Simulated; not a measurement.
# CdNa4P2Zn, PBE: a self-consistent calculation at fixed positions

Program: an electronic-structure code (development build), plane waves with its own PAW datasets. The cell is a crystal's, with a point defect. It was generated, and needn't be a real material.

## Input

Lengths are in Å, energies in eV and positions fractional. Keys for the starting density, mixing and convergence are left out.

```yaml
crystal:
  lattice:
    - [3.045161, 5.136247, -0.113942]
    - [-2.958432, 5.086174, -0.129221]
    - [-2.963151, 1.456418, 9.474253]
  atoms:
    - { symbol: Cd, position: [0.984361, 0.979247, 0.024665] }
    - { symbol: Na, position: [0.362421, 0.260548, 0.150579] }
    - { symbol: Na, position: [0.550626, 0.8438, 0.837764] }
    - { symbol: P, position: [0.093164, 0.777821, 0.27342] }
    - { symbol: P, position: [0.94883, 0.162946, 0.745728] }
    - { symbol: Na, position: [0.186135, 0.58944, 0.612829] }
    - { symbol: Na, position: [0.801169, 0.401989, 0.378261] }
    - { symbol: Zn, position: [0.579361, 0.943795, 0.498826] }
kpoints:
  mp_grid: { grid: [4, 4, 2], shift: [0.5, 0.5, 0.5] }
magnetization:
  spin_polarized: false
scf:
  occupations: { method: cold, width: 0.0646 }
  lower_state_search: "off"
hamiltonian:
  pseudopotentials: { kind: paw }
  xc: pbe
basis:
  ecutwfc: 420
```

## Result

- Free energy: -19030.0899 eV per cell, -2378.7612 eV per atom (its zero depends on the PAW datasets)
- Energy extrapolated to zero smearing: -19030.0899 eV per cell
- Valence electrons: 78
- k-points at the start of the run: 16
- Spin: not polarised

Electrons near each atom are the smooth valence density's integral over a sphere (radii in Å: Cd 1.40, Na 1.40, P 1.39, Zn 1.40). The spheres may overlap, only waves up to 11 Å⁻¹ are summed, and the values aren't ionic charges.

| Atom | Electrons |
|---|---|
| Cd 1 | 18.76 |
| Na 2 | 8.12 |
| Na 3 | 8.14 |
| P 4 | 4.22 |
| P 5 | 4.06 |
| Na 6 | 8.13 |
| Na 7 | 8.10 |
| Zn 8 | 10.87 |

Long-wave Fourier components of the smooth valence density, as its integral over the cell times exp(-iG·r), in electrons:

| h k l | d, Å | Re | Im |
|---|---|---|---|
| 0 0 1 | 9.514 | 3.33 | -2.94 |
| 1 0 0 | 5.112 | 7.68 | 2.50 |
| 1 1 0 | 5.068 | 3.57 | 6.55 |
| 0 1 1 | 5.031 | 7.91 | -0.09 |
| 1 0 -1 | 4.928 | 14.4 | -1.12 |
| 0 1 0 | 4.878 | 19.9 | 4.66 |
| 0 0 2 | 4.757 | 14.6 | -4.42 |
| 1 1 1 | 4.738 | 20.7 | -1.42 |
| 1 1 -1 | 4.249 | 13.0 | 5.56 |
| 1 0 1 | 4.172 | 13.9 | -8.74 |
| 0 1 2 | 4.114 | 14.5 | 4.69 |
| 1 0 -2 | 3.887 | 26.3 | 13.1 |
| 0 1 -1 | 3.874 | 27.8 | -5.08 |
| 1 1 2 | 3.720 | 28.4 | 2.22 |

This state isn't known to be the ground state.
